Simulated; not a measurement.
# NdClO4Bi2, a composed functional: a self-consistent calculation at fixed positions

Program: an electronic-structure code (development build), plane waves with its own PAW datasets. The cell is a known structure type with other elements put in, then strained and with its atoms displaced. It was generated, and needn't be a real material.

## Input

Lengths are in Å, energies in eV and positions fractional. Keys for the starting density, mixing and convergence are left out.

```yaml
crystal:
  lattice:
    - [3.894904, -0.014555, -0.016224]
    - [-0.014555, 3.866457, -0.00301]
    - [-0.037449, -0.006947, 8.936621]
  atoms:
    - { symbol: Nd, position: [0.002118, 0.001237, 0.001177] }
    - { symbol: Cl, position: [0.015673, 0.982397, 0.491838] }
    - { symbol: O, position: [0.505683, 0.000543, 0.845501] }
    - { symbol: O, position: [0.994758, 0.479413, 0.849584] }
    - { symbol: O, position: [0.496579, 0.011444, 0.151075] }
    - { symbol: O, position: [0.981238, 0.500899, 0.156556] }
    - { symbol: Bi, position: [0.502808, 0.483253, 0.723109] }
    - { symbol: Bi, position: [0.520994, 0.489594, 0.281842] }
kpoints:
  mp_grid: { grid: [5, 5, 2], shift: [0.0, 0.5, 0.0] }
magnetization:
  spin_polarized: false
scf:
  occupations: { method: fermi_dirac }
  lower_state_search: standard
hamiltonian:
  pseudopotentials: { kind: paw }
  xc: { exchange: r2scan, correlation: pbe }
basis:
  ecutwfc: 500
```

## Result

- Free energy: -35524.9003 eV per cell, -4440.6125 eV per atom (its zero depends on the PAW datasets)
- Energy extrapolated to zero smearing: -35524.6959 eV per cell
- Valence electrons: 75
- k-points at the start of the run: 26
- Spin: not polarised

Electrons near each atom are the smooth valence density's integral over a sphere (radii in Å: Nd 1.40, Cl 1.28, O 0.95, Bi 1.40). The spheres may overlap, only waves up to 11 Å⁻¹ are summed, and the values aren't ionic charges.

| Atom | Electrons |
|---|---|
| Nd 1 | 11.61 |
| Cl 2 | 6.22 |
| O 3 | 5.77 |
| O 4 | 5.76 |
| O 5 | 5.76 |
| O 6 | 5.77 |
| Bi 7 | 12.69 |
| Bi 8 | 12.69 |

Long-wave Fourier components of the smooth valence density, as its integral over the cell times exp(-iG·r), in electrons:

| h k l | d, Å | Re | Im |
|---|---|---|---|
| 0 0 1 | 8.936 | 14.4 | -0.42 |
| 0 0 2 | 4.468 | -12.6 | 1.07 |
| 1 0 0 | 3.895 | -6.16 | 1.70 |
| 0 1 0 | 3.866 | -6.09 | -2.20 |
| 1 0 -1 | 3.581 | 5.95 | 1.10 |
| 1 0 1 | 3.559 | 8.12 | -0.02 |
| 0 1 -1 | 3.551 | 6.48 | -0.77 |
| 0 1 1 | 3.546 | 7.77 | -0.93 |
| 0 0 3 | 2.979 | -6.31 | -0.85 |
| 1 0 -2 | 2.948 | 24.2 | -1.78 |
| 0 1 -2 | 2.926 | 23.8 | 2.13 |
| 1 0 2 | 2.924 | 23.6 | -1.65 |
| 0 1 2 | 2.921 | 24.0 | 1.46 |
| 1 -1 0 | 2.754 | 5.84 | -3.31 |

This state isn't known to be the ground state.
